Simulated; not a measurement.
# Cs2Ru2Br6, PBE: a self-consistent calculation at fixed positions

Program: an electronic-structure code (development build), plane waves with its own PAW datasets. The cell is a known structure type with other elements put in, then strained and with its atoms displaced. It was generated, and needn't be a real material.

## Input

Lengths are in Å, energies in eV and positions fractional. Keys for the starting density, mixing and convergence are left out.

```yaml
crystal:
  lattice:
    - [7.303425, 0.031998, -0.100748]
    - [-3.624001, 6.526669, 0.006575]
    - [-0.084401, -0.042369, 6.140116]
  atoms:
    - { symbol: Cs, position: [0.282828, 0.649966, 0.690637] }
    - { symbol: Cs, position: [0.646205, 0.322519, 0.220296] }
    - { symbol: Ru, position: [0.03979, 0.996461, 0.994322] }
    - { symbol: Ru, position: [0.022585, 0.001569, 0.546935] }
    - { symbol: Br, position: [0.174745, 0.334746, 0.241727] }
    - { symbol: Br, position: [0.90597, 0.216016, 0.816887] }
    - { symbol: Br, position: [0.720141, 0.837335, 0.293426] }
    - { symbol: Br, position: [0.810887, 0.640505, 0.759811] }
    - { symbol: Br, position: [0.123242, 0.802154, 0.276894] }
    - { symbol: Br, position: [0.387094, 0.185582, 0.701391] }
kpoints:
  mp_grid: { grid: [3, 3, 3], shift: [0.0, 0.5, 0.5] }
magnetization:
  spin_polarized: false
scf:
  occupations: { method: fermi_dirac }
  lower_state_search: "off"
hamiltonian:
  pseudopotentials: { kind: paw }
  xc: pbe
basis:
  ecutwfc: 420
```

## Result

- Free energy: -39803.5530 eV per cell, -3980.3553 eV per atom (its zero depends on the PAW datasets)
- Energy extrapolated to zero smearing: -39803.4301 eV per cell
- Valence electrons: 92
- k-points at the start of the run: 14
- Spin: not polarised

Electrons near each atom are the smooth valence density's integral over a sphere (radii in Å: Cs 1.40, Ru 1.40, Br 1.40). The spheres may overlap, only waves up to 11 Å⁻¹ are summed, and the values aren't ionic charges.

| Atom | Electrons |
|---|---|
| Cs 1 | 6.72 |
| Cs 2 | 6.70 |
| Ru 3 | 14.90 |
| Ru 4 | 14.98 |
| Br 5 | 6.08 |
| Br 6 | 6.15 |
| Br 7 | 6.14 |
| Br 8 | 6.07 |
| Br 9 | 6.18 |
| Br 10 | 6.13 |

Long-wave Fourier components of the smooth valence density, as its integral over the cell times exp(-iG·r), in electrons:

| h k l | d, Å | Re | Im |
|---|---|---|---|
| 0 1 0 | 6.542 | 23.1 | -1.56 |
| 1 0 0 | 6.398 | 30.4 | -5.43 |
| 1 -1 0 | 6.353 | 27.2 | -8.36 |
| 0 0 1 | 6.138 | -1.84 | 3.80 |
| 0 1 -1 | 4.506 | -0.42 | -6.22 |
| 1 0 -1 | 4.499 | -0.11 | -0.88 |
| 1 -1 -1 | 4.453 | -0.04 | -2.36 |
| 0 1 1 | 4.447 | 0.12 | -2.67 |
| 1 -1 1 | 4.377 | -0.77 | 0.08 |
| 1 0 1 | 4.363 | 5.29 | 6.03 |
| 1 1 0 | 3.758 | 21.7 | -0.39 |
| 1 -2 0 | 3.731 | 22.5 | -5.06 |
| 2 -1 0 | 3.651 | 22.5 | -0.39 |
| 0 2 0 | 3.271 | 5.89 | 0.53 |

This state isn't known to be the ground state.
